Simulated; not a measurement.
# Y3Pt3Mg3, PBEsol: a self-consistent calculation at fixed positions

Program: an electronic-structure code (development build), plane waves with its own PAW datasets. The cell is a known structure type with other elements put in, at an estimated volume. It was generated, and needn't be a real material.

## Input

Lengths are in Å, energies in eV and positions fractional. Keys for the starting density, mixing and convergence are left out.

```yaml
crystal:
  lattice:
    - [3.757082, 6.507456, 0.0]
    - [-3.757082, 6.507456, 0.0]
    - [0.0, 0.0, 4.058688]
  atoms:
    - { symbol: "Y", position: [0.595, 0.405, 0.5] }
    - { symbol: "Y", position: [0.405, 0.0, 0.5] }
    - { symbol: "Y", position: [0.0, 0.595, 0.5] }
    - { symbol: Pt, position: [0.3333, 0.3334, 0.0] }
    - { symbol: Pt, position: [0.6667, 0.6666, 0.0] }
    - { symbol: Pt, position: [0.0, 0.0, 0.5] }
    - { symbol: Mg, position: [0.25, 0.75, 0.0] }
    - { symbol: Mg, position: [0.75, 0.0, 0.0] }
    - { symbol: Mg, position: [0.0, 0.25, 0.0] }
kpoints:
  mp_grid: { grid: [3, 3, 5], shift: [0.0, 0.0, 0.5] }
magnetization:
  spin_polarized: false
scf:
  occupations: { method: gaussian, width: 0.0923 }
  lower_state_search: "off"
hamiltonian:
  pseudopotentials: { kind: paw }
  xc: pbesol
basis:
  ecutwfc: 420
```

## Result

- Free energy: -54280.9398 eV per cell, -6031.2155 eV per atom (its zero depends on the PAW datasets)
- Energy extrapolated to zero smearing: -54280.9222 eV per cell
- Valence electrons: 117
- k-points at the start of the run: 12
- Spin: not polarised

Electrons near each atom are the smooth valence density's integral over a sphere (radii in Å: Y 1.40, Pt 1.40, Mg 1.40). The spheres may overlap, only waves up to 11 Å⁻¹ are summed, and the values aren't ionic charges.

| Atom | Electrons |
|---|---|
| Y 1 | 8.83 |
| Y 2 | 8.83 |
| Y 3 | 8.83 |
| Pt 4 | 16.96 |
| Pt 5 | 16.96 |
| Pt 6 | 17.03 |
| Mg 7 | 9.07 |
| Mg 8 | 9.07 |
| Mg 9 | 9.07 |

Long-wave Fourier components of the smooth valence density, as its integral over the cell times exp(-iG·r), in electrons:

| h k l | d, Å | Re | Im |
|---|---|---|---|
| 0 1 0 | 6.508 | 3.13 | 0.00 |
| 1 0 0 | 6.508 | 3.15 | 0.00 |
| 1 1 0 | 6.508 | 3.15 | 0.00 |
| 0 0 1 | 4.059 | 16.7 | 0.00 |
| 1 2 0 | 3.757 | 22.8 | 2.18 |
| 1 -1 0 | 3.757 | 22.8 | 2.18 |
| 2 1 0 | 3.757 | 22.8 | -2.18 |
| 0 1 1 | 3.444 | -13.0 | 0.00 |
| 0 1 -1 | 3.444 | -13.0 | 0.00 |
| 1 0 1 | 3.444 | -13.0 | 0.00 |
| 1 0 -1 | 3.444 | -13.0 | 0.00 |
| 1 1 1 | 3.444 | -13.0 | 0.00 |
| 1 1 -1 | 3.444 | -13.0 | 0.00 |
| 0 2 0 | 3.254 | 2.55 | 0.00 |

This state isn't known to be the ground state.
